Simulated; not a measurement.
# Ti10Rh2Sb4, PBE: a self-consistent calculation at fixed positions

Program: an electronic-structure code (development build), plane waves with its own PAW datasets. The cell matches entry 1531573 of the Crystallography Open Database, at 1.042 times its volume per atom.

## Input

Lengths are in Å, energies in eV and positions fractional. Keys for the starting density, mixing and convergence are left out.

```yaml
crystal:
  lattice:
    - [0.0, 0.0, 5.387877]
    - [5.31589, -5.31589, 2.693938]
    - [5.31589, 5.31589, -2.693938]
  atoms:
    - { symbol: Ti, position: [0.2105, 0.8587, 0.2797] }
    - { symbol: Ti, position: [0.0692, 0.7203, 0.8587] }
    - { symbol: Ti, position: [0.7895, 0.1413, 0.7203] }
    - { symbol: Ti, position: [0.9308, 0.2797, 0.1413] }
    - { symbol: Ti, position: [0.2895, 0.2797, 0.8587] }
    - { symbol: Ti, position: [0.4308, 0.8587, 0.7203] }
    - { symbol: Ti, position: [0.7105, 0.7203, 0.1413] }
    - { symbol: Ti, position: [0.5692, 0.1413, 0.2797] }
    - { symbol: Ti, position: [0.75, 0.5, 0.5] }
    - { symbol: Ti, position: [0.25, 0.5, 0.5] }
    - { symbol: Rh, position: [0.25, 0.0, 0.0] }
    - { symbol: Rh, position: [0.75, 0.0, 0.0] }
    - { symbol: Sb, position: [0.6635, 0.5, 0.827] }
    - { symbol: Sb, position: [0.1635, 0.173, 0.5] }
    - { symbol: Sb, position: [0.3365, 0.5, 0.173] }
    - { symbol: Sb, position: [0.8365, 0.827, 0.5] }
kpoints:
  mp_grid: { grid: [4, 3, 3], shift: [0.5, 0.5, 0.5] }
magnetization:
  spin_polarized: false
scf:
  occupations: { method: fermi_dirac }
  lower_state_search: "off"
hamiltonian:
  pseudopotentials: { kind: paw }
  xc: pbe
basis:
  ecutwfc: 420
```

## Result

- Free energy: -63748.7184 eV per cell, -3984.2949 eV per atom (its zero depends on the PAW datasets)
- Energy extrapolated to zero smearing: -63748.3444 eV per cell
- Valence electrons: 214
- k-points at the start of the run: 12
- Spin: not polarised

Electrons near each atom are the smooth valence density's integral over a sphere (radii in Å: Ti 1.40, Rh 1.40, Sb 1.40). The spheres may overlap, only waves up to 11 Å⁻¹ are summed, and the values aren't ionic charges.

| Atom | Electrons |
|---|---|
| Ti 1 | 10.77 |
| Ti 2 | 10.77 |
| Ti 3 | 10.77 |
| Ti 4 | 10.77 |
| Ti 5 | 10.77 |
| Ti 6 | 10.77 |
| Ti 7 | 10.77 |
| Ti 8 | 10.77 |
| Ti 9 | 10.92 |
| Ti 10 | 10.92 |
| Rh 11 | 16.43 |
| Rh 12 | 16.43 |
| Sb 13 | 13.32 |
| Sb 14 | 13.32 |
| Sb 15 | 13.32 |
| Sb 16 | 13.32 |

Long-wave Fourier components of the smooth valence density, as its integral over the cell times exp(-iG·r), in electrons:

| h k l | d, Å | Re | Im |
|---|---|---|---|
| 0 1 0 | 7.518 | 14.5 | 0.00 |
| 0 0 1 | 7.518 | 14.5 | 0.00 |
| 0 1 1 | 5.316 | 17.0 | 0.00 |
| 0 1 -1 | 5.316 | 17.0 | 0.00 |
| 0 2 0 | 3.759 | 12.5 | 0.00 |
| 0 0 2 | 3.759 | 12.5 | 0.00 |
| 1 2 0 | 3.565 | -12.9 | 0.00 |
| 1 0 -2 | 3.565 | 12.9 | 0.00 |
| 1 1 1 | 3.565 | 12.9 | 0.00 |
| 1 -1 0 | 3.565 | 12.9 | 0.00 |
| 1 -1 -1 | 3.565 | -12.9 | 0.00 |
| 1 0 1 | 3.565 | -12.9 | 0.00 |
| 1 1 -2 | 3.565 | -12.9 | 0.00 |
| 1 2 -1 | 3.565 | 12.9 | 0.00 |

This state isn't known to be the ground state.
